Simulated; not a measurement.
# Ge8Zn8P16, revPBE: a self-consistent calculation at fixed positions

Program: an electronic-structure code (development build), plane waves with its own PAW datasets. The cell is a slab in vacuum. It was generated, and needn't be a real material.

## Input

Lengths are in Å, energies in eV and positions fractional. Keys for the starting density, mixing and convergence are left out.

```yaml
crystal:
  lattice:
    - [5.51416, 0.0, 0.0]
    - [0.036705, -5.487225, 0.0]
    - [0.0, 0.0, 37.96777489]
  atoms:
    - { symbol: Ge, position: [0.324716, 0.308403, 0.25976528] }
    - { symbol: Ge, position: [0.815168, 0.786714, 0.40441915] }
    - { symbol: Ge, position: [0.334933, 0.227836, 0.55819551] }
    - { symbol: Ge, position: [0.792997, 0.726361, 0.69561001] }
    - { symbol: Ge, position: [0.814709, 0.277005, 0.33562227] }
    - { symbol: Ge, position: [0.326738, 0.77026, 0.47573731] }
    - { symbol: Ge, position: [0.809151, 0.294228, 0.62480453] }
    - { symbol: Ge, position: [0.319975, 0.693167, 0.7718309] }
    - { symbol: Zn, position: [0.790717, 0.800643, 0.25594259] }
    - { symbol: Zn, position: [0.346461, 0.206176, 0.41177504] }
    - { symbol: Zn, position: [0.820917, 0.749841, 0.55960628] }
    - { symbol: Zn, position: [0.288401, 0.251204, 0.70175769] }
    - { symbol: Zn, position: [0.284964, 0.793833, 0.33605339] }
    - { symbol: Zn, position: [0.799742, 0.270884, 0.48265849] }
    - { symbol: Zn, position: [0.325112, 0.693879, 0.63182431] }
    - { symbol: Zn, position: [0.801066, 0.210701, 0.77612594] }
    - { symbol: P, position: [0.044531, 0.108097, 0.22387406] }
    - { symbol: P, position: [0.585934, 0.522592, 0.37072565] }
    - { symbol: P, position: [0.076152, 0.022277, 0.51996944] }
    - { symbol: P, position: [0.621809, 0.421649, 0.66519246] }
    - { symbol: P, position: [0.05289, 0.501998, 0.29765165] }
    - { symbol: P, position: [0.568428, 0.025755, 0.44760173] }
    - { symbol: P, position: [0.064937, 0.442666, 0.58701586] }
    - { symbol: P, position: [0.567322, 0.971083, 0.73427257] }
    - { symbol: P, position: [0.577651, 0.575975, 0.22571864] }
    - { symbol: P, position: [0.061195, 0.004375, 0.37107789] }
    - { symbol: P, position: [0.52329, 0.535667, 0.51977136] }
    - { symbol: P, position: [0.071467, 0.98576, 0.66220601] }
    - { symbol: P, position: [0.606664, 0.070919, 0.29525586] }
    - { symbol: P, position: [0.002856, 0.525698, 0.44708905] }
    - { symbol: P, position: [0.586374, 0.0469, 0.59273243] }
    - { symbol: P, position: [0.051589, 0.458684, 0.73964048] }
kpoints:
  mp_grid: { grid: [3, 4, 1], shift: [0.5, 0.0, 0.0] }
magnetization:
  spin_polarized: false
scf:
  occupations: { method: fermi_dirac }
  lower_state_search: "off"
hamiltonian:
  pseudopotentials: { kind: paw }
  xc: revpbe
efield:
  axis: 3
  dipole_correction: true
basis:
  ecutwfc: 420
```

## Result

- Free energy: -73097.8308 eV per cell, -2284.3072 eV per atom (its zero depends on the PAW datasets)
- Energy extrapolated to zero smearing: -73097.6477 eV per cell
- Valence electrons: 288
- k-points at the start of the run: 7
- Spin: not polarised

Electrons near each atom are the smooth valence density's integral over a sphere (radii in Å: Ge 1.40, Zn 1.40, P 1.39). The spheres may overlap, only waves up to 11 Å⁻¹ are summed, and the values aren't ionic charges.

| Atom | Electrons |
|---|---|
| Ge 1 | 13.08 |
| Ge 2 | 13.19 |
| Ge 3 | 13.39 |
| Ge 4 | 13.05 |
| Ge 5 | 13.29 |
| Ge 6 | 13.06 |
| Ge 7 | 13.69 |
| Ge 8 | 12.74 |
| Zn 9 | 11.61 |
| Zn 10 | 11.41 |
| Zn 11 | 11.27 |
| Zn 12 | 11.41 |
| Zn 13 | 11.35 |
| Zn 14 | 11.50 |
| Zn 15 | 11.12 |
| Zn 16 | 11.02 |
| P 17 | 4.12 |
| P 18 | 4.58 |
| P 19 | 4.48 |
| P 20 | 5.04 |
| P 21 | 4.53 |
| P 22 | 4.93 |
| P 23 | 4.85 |
| P 24 | 4.51 |
| P 25 | 4.40 |
| P 26 | 4.84 |
| P 27 | 4.49 |
| P 28 | 4.47 |
| P 29 | 4.57 |
| P 30 | 4.49 |
| P 31 | 4.82 |
| P 32 | 4.61 |

Long-wave Fourier components of the smooth valence density, as its integral over the cell times exp(-iG·r), in electrons:

| h k l | d, Å | Re | Im |
|---|---|---|---|
| 0 0 1 | 37.968 | -150 | 7.71 |
| 0 0 2 | 18.984 | -40.4 | 1.13 |
| 0 0 3 | 12.656 | 36.4 | -3.83 |
| 0 0 4 | 9.492 | 29.7 | -4.00 |
| 0 0 5 | 7.594 | -0.21 | -1.80 |
| 0 0 6 | 6.328 | -28.2 | 9.14 |
| 1 0 0 | 5.514 | -4.92 | 7.64 |
| 0 1 0 | 5.487 | -3.58 | -5.86 |
| 1 0 1 | 5.457 | 4.35 | -5.52 |
| 1 0 -1 | 5.457 | 0.96 | -3.40 |
| 0 1 1 | 5.431 | -2.92 | -6.20 |
| 0 1 -1 | 5.431 | -0.68 | 12.3 |
| 0 0 7 | 5.424 | -7.42 | 2.85 |
| 1 0 2 | 5.295 | -1.26 | -1.42 |

This state isn't known to be the ground state.
